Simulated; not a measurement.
# Bi2Au4, LDA: a self-consistent calculation at fixed positions

Program: an electronic-structure code (development build), plane waves with its own PAW datasets. The cell matches entry 9013900 of the Crystallography Open Database, at 0.984 times its volume per atom.

## Input

Lengths are in Å, energies in eV and positions fractional. Keys for the starting density, mixing and convergence are left out.

```yaml
crystal:
  lattice:
    - [0.0, 3.949807, 3.949807]
    - [3.949807, 0.0, 3.949807]
    - [3.949807, 3.949807, 0.0]
  atoms:
    - { symbol: Bi, position: [0.0, 0.0, 0.0] }
    - { symbol: Bi, position: [0.25, 0.25, 0.25] }
    - { symbol: Au, position: [0.625, 0.625, 0.625] }
    - { symbol: Au, position: [0.125, 0.625, 0.625] }
    - { symbol: Au, position: [0.625, 0.625, 0.125] }
    - { symbol: Au, position: [0.625, 0.125, 0.625] }
kpoints:
  mp_grid: { grid: [4, 4, 4], shift: [0.0, 0.0, 0.0] }
magnetization:
  spin_polarized: false
scf:
  occupations: { method: tetrahedron }
  lower_state_search: "off"
hamiltonian:
  pseudopotentials: { kind: paw }
  xc: lda
basis:
  ecutwfc: 420
```

## Result

- Free energy: -75631.8838 eV per cell, -12605.3140 eV per atom (its zero depends on the PAW datasets)
- Valence electrons: 106
- k-points at the start of the run: 8
- Spin: not polarised

Electrons near each atom are the smooth valence density's integral over a sphere (radii in Å: Bi 1.40, Au 1.40). The spheres may overlap, only waves up to 11 Å⁻¹ are summed, and the values aren't ionic charges.

| Atom | Electrons |
|---|---|
| Bi 1 | 12.73 |
| Bi 2 | 12.73 |
| Au 3 | 17.91 |
| Au 4 | 17.91 |
| Au 5 | 17.91 |
| Au 6 | 17.91 |

Long-wave Fourier components of the smooth valence density, as its integral over the cell times exp(-iG·r), in electrons:

| h k l | d, Å | Re | Im |
|---|---|---|---|
| 0 0 1 | 4.561 | -10.6 | 10.6 |
| 0 1 0 | 4.561 | -10.6 | 10.6 |
| 1 0 0 | 4.561 | -10.6 | 10.6 |
| 1 1 1 | 4.561 | -10.6 | -10.6 |
| 0 1 -1 | 2.793 | 14.5 | 0.00 |
| 1 0 -1 | 2.793 | 14.5 | 0.00 |
| 1 1 2 | 2.793 | 14.5 | 0.00 |
| 1 2 1 | 2.793 | 14.5 | 0.00 |
| 1 -1 0 | 2.793 | 14.5 | 0.00 |
| 2 1 1 | 2.793 | 14.5 | 0.00 |
| 0 1 2 | 2.382 | 18.8 | 18.8 |
| 0 2 1 | 2.382 | 18.8 | 18.8 |
| 1 0 2 | 2.382 | 18.8 | 18.8 |
| 1 1 -1 | 2.382 | 18.8 | -18.8 |

This state isn't known to be the ground state.
